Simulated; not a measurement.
# Zn2CrSb2O8, RPBE: a self-consistent calculation at fixed positions

Program: an electronic-structure code (development build), plane waves with its own PAW datasets. The cell is a known structure type with other elements put in, at an estimated volume. It was generated, and needn't be a real material.

## Input

Lengths are in Å, energies in eV and positions fractional. Keys for the starting density, mixing and convergence are left out.

```yaml
crystal:
  lattice:
    - [5.20729394, 0.0, 0.0]
    - [0.48171014, 6.88872872, 0.0]
    - [-2.07495864, -1.80276704, 4.67376635]
  atoms:
    - { symbol: Zn, position: [0.2285, 0.1858, 0.7347] }
    - { symbol: Zn, position: [0.7715, 0.8142, 0.2653] }
    - { symbol: Cr, position: [0.5, 0.5, 0.5] }
    - { symbol: Sb, position: [0.8652, 0.275, 0.1384] }
    - { symbol: Sb, position: [0.1348, 0.725, 0.8616] }
    - { symbol: O, position: [0.1774, 0.3353, 0.1255] }
    - { symbol: O, position: [0.8226, 0.6647, 0.8745] }
    - { symbol: O, position: [0.9097, 0.1217, 0.3352] }
    - { symbol: O, position: [0.0903, 0.8783, 0.6648] }
    - { symbol: O, position: [0.6455, 0.1573, 0.8019] }
    - { symbol: O, position: [0.3545, 0.8427, 0.1981] }
    - { symbol: O, position: [0.728, 0.5055, 0.292] }
    - { symbol: O, position: [0.272, 0.4945, 0.708] }
kpoints:
  mp_grid: { grid: [4, 3, 4], shift: [0.0, 0.0, 0.5] }
magnetization:
  spin_polarized: false
scf:
  occupations: { method: fermi_dirac }
  lower_state_search: "off"
hamiltonian:
  pseudopotentials: { kind: paw }
  xc: rpbe
basis:
  ecutwfc: 420
```

## Result

- Free energy: -27558.4878 eV per cell, -2119.8837 eV per atom (its zero depends on the PAW datasets)
- Energy extrapolated to zero smearing: -27558.2538 eV per cell
- Valence electrons: 116
- k-points at the start of the run: 24
- Spin: not polarised

Electrons near each atom are the smooth valence density's integral over a sphere (radii in Å: Zn 1.40, Cr 1.40, Sb 1.40, O 0.95). The spheres may overlap, only waves up to 11 Å⁻¹ are summed, and the values aren't ionic charges.

| Atom | Electrons |
|---|---|
| Zn 1 | 11.26 |
| Zn 2 | 11.26 |
| Cr 3 | 13.58 |
| Sb 4 | 15.91 |
| Sb 5 | 15.91 |
| O 6 | 5.89 |
| O 7 | 5.89 |
| O 8 | 5.92 |
| O 9 | 5.92 |
| O 10 | 5.92 |
| O 11 | 5.92 |
| O 12 | 5.91 |
| O 13 | 5.91 |

Long-wave Fourier components of the smooth valence density, as its integral over the cell times exp(-iG·r), in electrons:

| h k l | d, Å | Re | Im |
|---|---|---|---|
| 0 1 0 | 6.427 | -10.6 | 0.00 |
| 1 0 0 | 4.796 | 12.1 | 0.00 |
| 0 0 1 | 4.674 | 3.95 | 0.00 |
| 0 1 -1 | 4.661 | 8.18 | 0.00 |
| 1 0 -1 | 4.265 | -14.7 | 0.00 |
| 1 1 -1 | 4.072 | 11.0 | 0.00 |
| 1 -1 0 | 3.997 | 10.7 | 0.00 |
| 1 1 0 | 3.708 | 11.7 | 0.00 |
| 0 1 1 | 3.263 | 2.83 | 0.00 |
| 0 2 -1 | 3.250 | -49.2 | 0.00 |
| 0 2 0 | 3.214 | -18.3 | 0.00 |
| 1 -1 -1 | 3.193 | -39.3 | 0.00 |
| 1 2 -1 | 2.961 | 16.0 | 0.00 |
| 1 -1 1 | 2.903 | -4.55 | 0.00 |

This state isn't known to be the ground state.
